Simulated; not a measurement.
# CuI, a composed functional: a self-consistent calculation at fixed positions

Program: an electronic-structure code (development build), plane waves with its own PAW datasets. The cell is a known structure type with other elements put in, at an estimated volume. It was generated, and needn't be a real material.

## Input

Lengths are in Å, energies in eV and positions fractional. Keys for the starting density, mixing and convergence are left out.

```yaml
crystal:
  lattice:
    - [3.847731, 0.0, 0.0]
    - [0.0, 3.847731, 0.0]
    - [0.0, 0.0, 3.847731]
  atoms:
    - { symbol: Cu, position: [0.0, 0.0, 0.0] }
    - { symbol: I, position: [0.5, 0.5, 0.5] }
kpoints:
  mp_grid: { grid: [3, 3, 3], shift: [0, 0, 0] }
magnetization:
  spin_polarized: false
scf:
  occupations: { method: fermi_dirac }
hamiltonian:
  pseudopotentials: { kind: paw }
  xc:
    exchange: pbe
    correlation: pbe
    exx: [{ coeff: 0.355, omega: 0.836 }, { coeff: 0.109 }]
basis:
  ecutwfc: 420
```

## Result

The hybrid ran on the mesh above. Its free energy and density were then corrected to a 5×5×5 mesh, by adding the change that a PBE run showed between the two meshes.

- Free energy: -14141.7889 eV per cell, -7070.8944 eV per atom (its zero depends on the PAW datasets)
- Valence electrons: 36
- k-points at the start of the run: 4
- Spin: not polarised

Electrons near each atom are the smooth valence density's integral over a sphere (radii in Å: Cu 1.40, I 1.40). The spheres may overlap, only waves up to 11 Å⁻¹ are summed, and the values aren't ionic charges.

| Atom | Electrons |
|---|---|
| Cu 1 | 17.89 |
| I 2 | 14.99 |

Long-wave Fourier components of the smooth valence density, as its integral over the cell times exp(-iG·r), in electrons:

| h k l | d, Å | Re | Im |
|---|---|---|---|
| 0 0 1 | 3.848 | 3.78 | 0.00 |
| 0 1 0 | 3.848 | 3.78 | 0.00 |
| 1 0 0 | 3.848 | 3.78 | 0.00 |
| 0 1 1 | 2.721 | 23.2 | 0.00 |
| 0 1 -1 | 2.721 | 23.2 | 0.00 |
| 1 0 1 | 2.721 | 23.2 | 0.00 |
| 1 0 -1 | 2.721 | 23.2 | 0.00 |
| 1 1 0 | 2.721 | 23.2 | 0.00 |
| 1 -1 0 | 2.721 | 23.2 | 0.00 |
| 1 1 1 | 2.221 | 5.15 | 0.00 |
| 1 1 -1 | 2.221 | 5.15 | 0.00 |
| 1 -1 1 | 2.221 | 5.15 | 0.00 |
| 1 -1 -1 | 2.221 | 5.15 | 0.00 |
| 0 0 2 | 1.924 | 17.4 | 0.00 |

This state isn't known to be the ground state.
